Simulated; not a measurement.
# Sr2SbMnO6, a composed functional: a self-consistent calculation at fixed positions

Program: an electronic-structure code (development build), plane waves with its own PAW datasets. The cell matches entry 2101591 of the Crystallography Open Database, at 0.990 times its volume per atom.

## Input

Lengths are in Å, energies in eV and positions fractional. Keys for the starting density, mixing and convergence are left out.

```yaml
crystal:
  lattice:
    - [0.0, 5.508017, 0.0]
    - [5.508017, 0.0, 0.0]
    - [2.754009, 2.754009, -4.00642]
  atoms:
    - { symbol: Sr, position: [0.258, 0.758, 0.484] }
    - { symbol: Sr, position: [0.758, 0.258, 0.484] }
    - { symbol: Sb, position: [0.001, 0.001, 0.998] }
    - { symbol: Mn, position: [0.496, 0.496, 0.008] }
    - { symbol: O, position: [0.767, 0.767, 0.466] }
    - { symbol: O, position: [0.232, 0.232, 0.536] }
    - { symbol: O, position: [0.263, 0.263, 0.956] }
    - { symbol: O, position: [0.263, 0.781, 0.956] }
    - { symbol: O, position: [0.781, 0.781, 0.956] }
    - { symbol: O, position: [0.781, 0.263, 0.956] }
kpoints:
  mp_grid: { grid: [4, 4, 5], shift: [0.5, 0.5, 0.5] }
magnetization:
  spin_polarized: false
scf:
  occupations: { method: cold, width: 0.0145 }
  lower_state_search: "off"
hamiltonian:
  pseudopotentials: { kind: paw }
  xc: { exchange: slater, correlation: lyp }
basis:
  ecutwfc: 420
```

## Result

- Free energy: -20184.1825 eV per cell, -2018.4183 eV per atom (its zero depends on the PAW datasets)
- Energy extrapolated to zero smearing: -20184.1822 eV per cell
- Valence electrons: 86
- k-points at the start of the run: 26
- Spin: not polarised

Electrons near each atom are the smooth valence density's integral over a sphere (radii in Å: Sr 1.40, Sb 1.40, Mn 1.40, O 0.95). The spheres may overlap, only waves up to 11 Å⁻¹ are summed, and the values aren't ionic charges.

| Atom | Electrons |
|---|---|
| Sr 1 | 8.05 |
| Sr 2 | 8.05 |
| Sb 3 | 15.07 |
| Mn 4 | 14.75 |
| O 5 | 5.71 |
| O 6 | 5.74 |
| O 7 | 5.72 |
| O 8 | 5.72 |
| O 9 | 5.72 |
| O 10 | 5.72 |

Long-wave Fourier components of the smooth valence density, as the integral over the cell of the density times exp(-iG·r), in electrons:

| h k l | d, Å | Re | Im |
|---|---|---|---|
| 0 1 1 | 4.539 | 1.27 | 0.55 |
| 1 0 0 | 4.539 | 1.27 | -0.55 |
| 0 1 0 | 4.539 | 1.27 | -0.55 |
| 1 0 1 | 4.539 | 1.27 | 0.55 |
| 0 0 1 | 4.006 | 19.9 | 4.02 |
| 1 -1 0 | 3.895 | 20.3 | 0.00 |
| 1 1 1 | 3.895 | 20.3 | 0.00 |
| 1 1 0 | 2.793 | 18.1 | -0.48 |
| 1 1 2 | 2.793 | 18.1 | 0.48 |
| 1 -1 1 | 2.793 | 18.1 | 0.48 |
| 1 -1 -1 | 2.793 | 18.1 | -0.48 |
| 0 2 1 | 2.754 | 17.8 | 0.00 |
| 2 0 1 | 2.754 | 17.8 | 0.00 |
| 0 1 2 | 2.403 | -3.26 | 1.18 |

This state isn't known to be the ground state. Spin polarisation was switched off, and a magnetic state may lie much lower.
